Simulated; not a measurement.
# Cs2Cl6FeBr, PBE: a self-consistent calculation at fixed positions

Program: an electronic-structure code (development build), plane waves with its own PAW datasets. The cell is a crystal's, with a point defect. It was generated, and needn't be a real material.

## Input

Lengths are in Å, energies in eV and positions fractional. Keys for the starting density, mixing and convergence are left out.

```yaml
crystal:
  lattice:
    - [-0.006558, 5.280591, 5.289285]
    - [5.263561, -0.006169, 5.288897]
    - [5.264503, 5.281145, -0.007111]
  atoms:
    - { symbol: Cs, position: [0.285094, 0.216734, 0.248764] }
    - { symbol: Cs, position: [0.77942, 0.79016, 0.739602] }
    - { symbol: Cl, position: [0.761433, 0.268967, 0.174338] }
    - { symbol: Cl, position: [0.203199, 0.783278, 0.255528] }
    - { symbol: Cl, position: [0.242309, 0.762406, 0.766921] }
    - { symbol: Cl, position: [0.778784, 0.240021, 0.75584] }
    - { symbol: Cl, position: [0.244089, 0.248852, 0.78866] }
    - { symbol: Cl, position: [0.774548, 0.812476, 0.207578] }
    - { symbol: Fe, position: [0.078451, 0.970632, 0.962316] }
    - { symbol: Br, position: [0.471838, 0.652582, 0.388801] }
kpoints:
  mp_grid: { grid: [3, 3, 3], shift: [0.5, 0.0, 0.5] }
magnetization:
  spin_polarized: false
scf:
  occupations: { method: fermi_dirac }
  lower_state_search: "off"
hamiltonian:
  pseudopotentials: { kind: paw }
  xc: pbe
basis:
  ecutwfc: 420
```

## Result

- Free energy: -25089.8817 eV per cell, -2508.9882 eV per atom (its zero depends on the PAW datasets)
- Energy extrapolated to zero smearing: -25089.7352 eV per cell
- Valence electrons: 83
- k-points at the start of the run: 14
- Spin: not polarised

Electrons near each atom are the smooth valence density's integral over a sphere (radii in Å: Cs 1.40, Cl 1.28, Fe 1.40, Br 1.40). The spheres may overlap, only waves up to 11 Å⁻¹ are summed, and the values aren't ionic charges.

| Atom | Electrons |
|---|---|
| Cs 1 | 6.69 |
| Cs 2 | 6.69 |
| Cl 3 | 6.12 |
| Cl 4 | 6.26 |
| Cl 5 | 6.25 |
| Cl 6 | 6.11 |
| Cl 7 | 6.15 |
| Cl 8 | 6.17 |
| Fe 9 | 15.46 |
| Br 10 | 6.05 |

Long-wave Fourier components of the smooth valence density, as its integral over the cell times exp(-iG·r), in electrons:

| h k l | d, Å | Re | Im |
|---|---|---|---|
| 0 0 1 | 6.102 | 15.8 | 0.55 |
| 1 0 0 | 6.101 | 11.7 | -7.38 |
| 0 1 0 | 6.100 | 17.7 | 6.19 |
| 1 1 1 | 6.091 | 10.7 | -0.09 |
| 1 1 0 | 5.293 | 17.4 | -4.00 |
| 1 0 1 | 5.284 | 16.0 | 3.59 |
| 0 1 1 | 5.267 | 17.2 | 0.08 |
| 0 1 -1 | 3.742 | 11.9 | -5.35 |
| 2 1 1 | 3.737 | 14.2 | -6.40 |
| 1 0 -1 | 3.736 | 12.8 | -9.28 |
| 1 -1 0 | 3.732 | 11.1 | -6.62 |
| 1 2 1 | 3.731 | 14.0 | -0.66 |
| 1 1 2 | 3.728 | 15.8 | -0.19 |
| 1 1 -1 | 3.192 | 9.30 | -3.23 |

This state isn't known to be the ground state.
